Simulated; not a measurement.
# TiHS2, r2SCAN: a self-consistent calculation at fixed positions

Program: an electronic-structure code (development build), plane waves with its own PAW datasets. The cell is a known structure type with other elements put in, then strained and with its atoms displaced. It was generated, and needn't be a real material.

## Input

Lengths are in Å, energies in eV and positions fractional. Keys for the starting density, mixing and convergence are left out.

```yaml
crystal:
  lattice:
    - [1.602924, 2.77603, -0.001574]
    - [-1.600263, 2.774493, -0.001879]
    - [-1.600548, 0.920373, 6.33859]
  atoms:
    - { symbol: Ti, position: [0.072377, 0.895297, 0.024309] }
    - { symbol: H, position: [0.499332, 0.023381, 0.486326] }
    - { symbol: S, position: [0.126592, 0.534411, 0.829698] }
    - { symbol: S, position: [0.793645, 0.487337, 0.176282] }
kpoints:
  mp_grid: { grid: [7, 7, 3], shift: [0.0, 0.0, 0.0] }
magnetization:
  spin_polarized: false
scf:
  occupations: { method: fermi_dirac }
  lower_state_search: "off"
hamiltonian:
  pseudopotentials: { kind: paw }
  xc: r2scan
basis:
  ecutwfc: 500
```

## Result

- Free energy: -4328.5110 eV per cell, -1082.1277 eV per atom (its zero depends on the PAW datasets)
- Energy extrapolated to zero smearing: -4328.4707 eV per cell
- Valence electrons: 25
- k-points at the start of the run: 74
- Spin: not polarised

Electrons near each atom are the smooth valence density's integral over a sphere (radii in Å: Ti 1.40, H 0.66, S 1.32). The spheres may overlap, only waves up to 11 Å⁻¹ are summed, and the values aren't ionic charges.

| Atom | Electrons |
|---|---|
| Ti 1 | 12.91 |
| H 2 | 0.45 |
| S 3 | 5.98 |
| S 4 | 6.05 |

Long-wave Fourier components of the smooth valence density, as its integral over the cell times exp(-iG·r), in electrons:

| h k l | d, Å | Re | Im |
|---|---|---|---|
| 0 0 1 | 6.339 | 14.0 | -1.75 |
| 0 0 2 | 3.170 | 4.85 | -2.12 |
| 1 1 0 | 2.747 | 4.53 | 1.16 |
| 1 0 0 | 2.746 | 7.78 | -2.46 |
| 0 1 1 | 2.744 | 2.77 | 3.65 |
| 1 0 -1 | 2.665 | 4.76 | -2.68 |
| 1 1 1 | 2.663 | 3.05 | -0.31 |
| 0 1 0 | 2.663 | 1.60 | 4.35 |
| 1 1 -1 | 2.398 | 8.12 | 2.39 |
| 1 0 1 | 2.397 | 8.66 | -2.62 |
| 0 1 2 | 2.395 | 7.35 | 2.00 |
| 1 0 -2 | 2.243 | 2.51 | -1.59 |
| 0 1 -1 | 2.242 | 2.43 | 4.24 |
| 1 1 2 | 2.241 | 3.51 | -0.72 |

This state isn't known to be the ground state.
